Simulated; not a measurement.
# GeO4Ca2, ωPBEh: a self-consistent calculation at fixed positions

Program: an electronic-structure code (development build), plane waves with its own PAW datasets. The cell is strained, with displaced atoms. It was generated, and needn't be a real material.

## Input

Lengths are in Å, energies in eV and positions fractional. Keys for the starting density, mixing and convergence are left out.

```yaml
crystal:
  lattice:
    - [0.036082, 3.698585, -0.043076]
    - [3.649015, 0.036082, 0.016124]
    - [1.816663, 1.936489, -5.917174]
  atoms:
    - { symbol: Ge, position: [0.998315, 0.959181, 0.996657] }
    - { symbol: O, position: [0.106314, 0.124962, 0.664222] }
    - { symbol: O, position: [0.867673, 0.811398, 0.307497] }
    - { symbol: O, position: [0.063187, 0.530735, 0.003923] }
    - { symbol: O, position: [0.564019, 0.003849, 0.955445] }
    - { symbol: Ca, position: [0.329803, 0.326918, 0.305557] }
    - { symbol: Ca, position: [0.672609, 0.604656, 0.687722] }
kpoints:
  mp_grid: { grid: [3, 3, 2], shift: [0, 0, 0] }
magnetization:
  spin_polarized: false
scf:
  occupations: { method: fermi_dirac }
hamiltonian:
  pseudopotentials: { kind: paw }
  xc: wpbeh
basis:
  ecutwfc: 420
```

## Result

The hybrid ran on the mesh above. Its free energy and density were then corrected to a 5×5×3 mesh, by adding the change that a PBE run showed between the two meshes.

- Free energy: -10207.9287 eV per cell, -1458.2755 eV per atom (its zero depends on the PAW datasets)
- Valence electrons: 58
- k-points at the start of the run: 10
- Spin: not polarised

Electrons near each atom are the smooth valence density's integral over a sphere (radii in Å: Ge 1.40, O 0.95, Ca 1.40). The spheres may overlap, only waves up to 11 Å⁻¹ are summed, and the values aren't ionic charges.

| Atom | Electrons |
|---|---|
| Ge 1 | 15.65 |
| O 2 | 5.77 |
| O 3 | 5.79 |
| O 4 | 6.05 |
| O 5 | 5.93 |
| Ca 6 | 8.65 |
| Ca 7 | 8.65 |

Long-wave Fourier components of the smooth valence density, as its integral over the cell times exp(-iG·r), in electrons:

| h k l | d, Å | Re | Im |
|---|---|---|---|
| 0 0 1 | 5.902 | 12.5 | 1.15 |
| 1 0 1 | 3.552 | 4.44 | -0.73 |
| 1 0 0 | 3.505 | 11.5 | 0.78 |
| 0 1 0 | 3.495 | 7.40 | 2.78 |
| 0 1 1 | 3.477 | 8.66 | 5.18 |
| 0 0 2 | 2.951 | 3.99 | 1.18 |
| 1 0 2 | 2.727 | 10.1 | -3.91 |
| 0 1 -1 | 2.688 | 9.60 | 2.51 |
| 1 0 -1 | 2.663 | 11.7 | 0.84 |
| 0 1 2 | 2.663 | 9.91 | 5.24 |
| 1 1 1 | 2.623 | 18.1 | 10.7 |
| 1 -1 0 | 2.572 | 17.9 | -2.83 |
| 1 1 2 | 2.406 | -6.80 | 1.32 |
| 1 1 0 | 2.388 | -3.19 | 4.95 |

This state isn't known to be the ground state.
